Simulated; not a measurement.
# Se2CrK, PBE: a self-consistent calculation at fixed positions

Program: an electronic-structure code (development build), plane waves with its own PAW datasets. The cell is strained, with displaced atoms. It was generated, and needn't be a real material.

## Input

Lengths are in Å, energies in eV and positions fractional. Keys for the starting density, mixing and convergence are left out.

```yaml
crystal:
  lattice:
    - [-0.042588, 3.82827, -0.062708]
    - [3.207246, -1.951021, -0.018881]
    - [-0.968957, 2.048361, -7.368873]
  atoms:
    - { symbol: Se, position: [0.86955, 0.770628, 0.184509] }
    - { symbol: Se, position: [0.199502, 0.332764, 0.820986] }
    - { symbol: Cr, position: [0.510847, 0.041142, 0.998139] }
    - { symbol: K, position: [0.978583, 0.503035, 0.496352] }
kpoints:
  mp_grid: { grid: [6, 6, 3], shift: [0.0, 0.0, 0.0] }
magnetization:
  spin_polarized: false
scf:
  occupations: { method: cold, width: 0.0784 }
  lower_state_search: "off"
hamiltonian:
  pseudopotentials: { kind: paw }
  xc: pbe
basis:
  ecutwfc: 420
```

## Result

- Free energy: -15855.0642 eV per cell, -3963.7661 eV per atom (its zero depends on the PAW datasets)
- Energy extrapolated to zero smearing: -15855.0648 eV per cell
- Valence electrons: 55
- k-points at the start of the run: 56
- Spin: not polarised

Electrons near each atom are the smooth valence density's integral over a sphere (radii in Å: Se 1.40, Cr 1.40, K 1.40). The spheres may overlap, only waves up to 11 Å⁻¹ are summed, and the values aren't ionic charges.

| Atom | Electrons |
|---|---|
| Se 1 | 15.18 |
| Se 2 | 15.17 |
| Cr 3 | 13.42 |
| K 4 | 7.90 |

Long-wave Fourier components of the smooth valence density, as its integral over the cell times exp(-iG·r), in electrons:

| h k l | d, Å | Re | Im |
|---|---|---|---|
| 0 0 1 | 7.348 | 17.4 | -0.25 |
| 0 0 2 | 3.674 | 0.22 | 1.06 |
| 1 -1 1 | 3.283 | -11.2 | -1.66 |
| 1 0 0 | 3.191 | 6.85 | -1.12 |
| 0 1 0 | 3.166 | -0.07 | -0.98 |
| 1 -1 0 | 3.163 | 2.00 | -0.83 |
| 1 0 1 | 3.152 | 6.93 | -5.51 |
| 0 1 -1 | 3.033 | -6.18 | 3.75 |
| 1 -1 2 | 2.856 | -34.5 | -4.41 |
| 0 1 1 | 2.796 | 29.3 | -7.82 |
| 1 0 -1 | 2.744 | -24.8 | 2.49 |
| 1 0 2 | 2.672 | 1.94 | -0.40 |
| 1 -1 -1 | 2.634 | 14.0 | 1.33 |
| 0 1 -2 | 2.543 | -7.63 | 1.36 |

This state isn't known to be the ground state.
